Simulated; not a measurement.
# Sb2N2Cl10Al2, PBE: a self-consistent calculation at fixed positions

Program: an electronic-structure code (development build), plane waves with its own PAW datasets. The system is an isolated atom, molecule or cluster in a periodic box.

## Input

Lengths are in Å, energies in eV and positions fractional. Keys for the starting density, mixing and convergence are left out.

```yaml
crystal:
  lattice:
    - [17.719599, 0.0, 0.0]
    - [0.0, 17.289017, 0.0]
    - [0.0, 0.0, 19.949749]
  atoms:
    - { symbol: Sb, position: [0.513619042, 0.547302192, 0.642509232] }
    - { symbol: "N", position: [0.502824014, 0.520075263, 0.565548843] }
    - { symbol: Cl, position: [0.493207404, 0.656421431, 0.663913934] }
    - { symbol: Cl, position: [0.618179619, 0.51932893, 0.678438147] }
    - { symbol: Cl, position: [0.433726896, 0.492831664, 0.702245089] }
    - { symbol: Al, position: [0.422789447, 0.514717145, 0.493722435] }
    - { symbol: Cl, position: [0.335229694, 0.440757115, 0.522526874] }
    - { symbol: Cl, position: [0.379639486, 0.633304586, 0.474038647] }
    - { symbol: Al, position: [0.57761351, 0.476632087, 0.498226996] }
    - { symbol: Cl, position: [0.664770306, 0.563777548, 0.475852415] }
    - { symbol: "N", position: [0.495427147, 0.472743419, 0.436825139] }
    - { symbol: Sb, position: [0.486208391, 0.45639823, 0.359269085] }
    - { symbol: Cl, position: [0.383878774, 0.4784665, 0.326088981] }
    - { symbol: Cl, position: [0.504644261, 0.343578569, 0.335130322] }
    - { symbol: Cl, position: [0.565058951, 0.509031877, 0.297754911] }
    - { symbol: Cl, position: [0.619318251, 0.36782676, 0.52065549] }
kpoints:
  mp_grid: { grid: [1, 1, 1], shift: [0.0, 0.0, 0.0] }
magnetization:
  spin_polarized: false
scf:
  occupations: { method: fermi_dirac, width: 0.0138 }
  lower_state_search: "off"
hamiltonian:
  pseudopotentials: { kind: paw }
  xc: pbe
basis:
  ecutwfc: 420
```

## Result

- Free energy: -25608.5777 eV per cell, -1600.5361 eV per atom (its zero depends on the PAW datasets)
- Energy extrapolated to zero smearing: -25608.5777 eV per cell
- Valence electrons: 116
- k-points at the start of the run: 1
- Spin: not polarised

Electrons near each atom are the smooth valence density's integral over a sphere (radii in Å: Sb 1.40, N 1.02, Cl 1.28, Al 1.40). The spheres may overlap, only waves up to 11 Å⁻¹ are summed, and the values aren't ionic charges.

| Atom | Electrons |
|---|---|
| Sb 1 | 15.19 |
| N 2 | 5.42 |
| Cl 3 | 6.57 |
| Cl 4 | 6.46 |
| Cl 5 | 6.43 |
| Al 6 | 2.91 |
| Cl 7 | 6.28 |
| Cl 8 | 6.22 |
| Al 9 | 2.87 |
| Cl 10 | 6.23 |
| N 11 | 5.61 |
| Sb 12 | 15.36 |
| Cl 13 | 6.56 |
| Cl 14 | 6.48 |
| Cl 15 | 6.43 |
| Cl 16 | 6.28 |

Long-wave Fourier components of the smooth valence density, as its integral over the cell times exp(-iG·r), in electrons:

| h k l | d, Å | Re | Im |
|---|---|---|---|
| 0 0 1 | 19.950 | -78.2 | -0.16 |
| 1 0 0 | 17.720 | -97.5 | -0.17 |
| 0 1 0 | 17.289 | -100 | 0.18 |
| 1 0 1 | 13.248 | 59.5 | 0.37 |
| 1 0 -1 | 13.248 | 67.7 | 0.10 |
| 0 1 1 | 13.065 | 52.0 | 0.05 |
| 0 1 -1 | 13.065 | 82.0 | -0.10 |
| 1 1 0 | 12.375 | 85.2 | 0.09 |
| 1 -1 0 | 12.375 | 83.1 | 0.21 |
| 1 1 1 | 10.516 | -37.6 | -0.38 |
| 1 1 -1 | 10.516 | -75.4 | -0.25 |
| 1 -1 1 | 10.516 | -64.1 | -0.28 |
| 1 -1 -1 | 10.516 | -41.4 | -0.05 |
| 0 0 2 | 9.975 | 6.90 | 0.93 |

This state isn't known to be the ground state.
